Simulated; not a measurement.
# Pd4Pb2Y4, PBE: a self-consistent calculation at fixed positions

Program: an electronic-structure code (development build), plane waves with its own PAW datasets. The cell is a known structure type with other elements put in, then strained and with its atoms displaced. It was generated, and needn't be a real material.

## Input

Lengths are in Å, energies in eV and positions fractional. Keys for the starting density, mixing and convergence are left out.

```yaml
crystal:
  lattice:
    - [7.545815, 0.035431, 0.019833]
    - [0.035431, 7.614744, -0.038053]
    - [0.009812, -0.018826, 3.810218]
  atoms:
    - { symbol: Pd, position: [0.385301, 0.872087, 0.012763] }
    - { symbol: Pd, position: [0.145205, 0.379665, 0.006159] }
    - { symbol: Pd, position: [0.633016, 0.119143, 0.006837] }
    - { symbol: Pd, position: [0.85948, 0.624998, 0.012973] }
    - { symbol: Pb, position: [0.997055, 0.003581, 0.963041] }
    - { symbol: Pb, position: [0.504305, 0.500061, 0.045916] }
    - { symbol: "Y", position: [0.203641, 0.694024, 0.427068] }
    - { symbol: "Y", position: [0.324062, 0.198591, 0.475657] }
    - { symbol: "Y", position: [0.824388, 0.319638, 0.523909] }
    - { symbol: "Y", position: [0.678835, 0.821291, 0.46667] }
kpoints:
  mp_grid: { grid: [3, 3, 5], shift: [0.5, 0.0, 0.0] }
magnetization:
  spin_polarized: false
scf:
  occupations: { method: fermi_dirac }
  lower_state_search: "off"
hamiltonian:
  pseudopotentials: { kind: paw }
  xc: pbe
basis:
  ecutwfc: 420
```

## Result

- Free energy: -67106.1739 eV per cell, -6710.6174 eV per atom (its zero depends on the PAW datasets)
- Energy extrapolated to zero smearing: -67106.0827 eV per cell
- Valence electrons: 144
- k-points at the start of the run: 23
- Spin: not polarised

Electrons near each atom are the smooth valence density's integral over a sphere (radii in Å: Pd 1.40, Pb 1.40, Y 1.40). The spheres may overlap, only waves up to 11 Å⁻¹ are summed, and the values aren't ionic charges.

| Atom | Electrons |
|---|---|
| Pd 1 | 17.48 |
| Pd 2 | 17.42 |
| Pd 3 | 17.43 |
| Pd 4 | 17.39 |
| Pb 5 | 12.14 |
| Pb 6 | 12.21 |
| Y 7 | 8.99 |
| Y 8 | 8.95 |
| Y 9 | 8.89 |
| Y 10 | 8.98 |

Long-wave Fourier components of the smooth valence density, as its integral over the cell times exp(-iG·r), in electrons:

| h k l | d, Å | Re | Im |
|---|---|---|---|
| 0 1 0 | 7.614 | -0.30 | 0.60 |
| 1 0 0 | 7.545 | -4.30 | 1.09 |
| 1 1 0 | 5.385 | -13.8 | 0.21 |
| 1 -1 0 | 5.335 | -11.1 | 4.17 |
| 0 0 1 | 3.810 | 46.9 | -8.27 |
| 0 2 0 | 3.807 | 1.05 | 1.55 |
| 2 0 0 | 3.773 | -4.74 | 1.80 |
| 0 1 -1 | 3.421 | -4.47 | -2.88 |
| 1 2 0 | 3.412 | 23.6 | 1.49 |
| 1 0 1 | 3.408 | -4.02 | 6.21 |
| 1 0 -1 | 3.394 | 1.76 | -4.10 |
| 0 1 1 | 3.394 | 4.35 | 5.24 |
| 2 1 0 | 3.393 | -14.1 | -0.18 |
| 1 -2 0 | 3.386 | -21.7 | 3.83 |

This state isn't known to be the ground state.
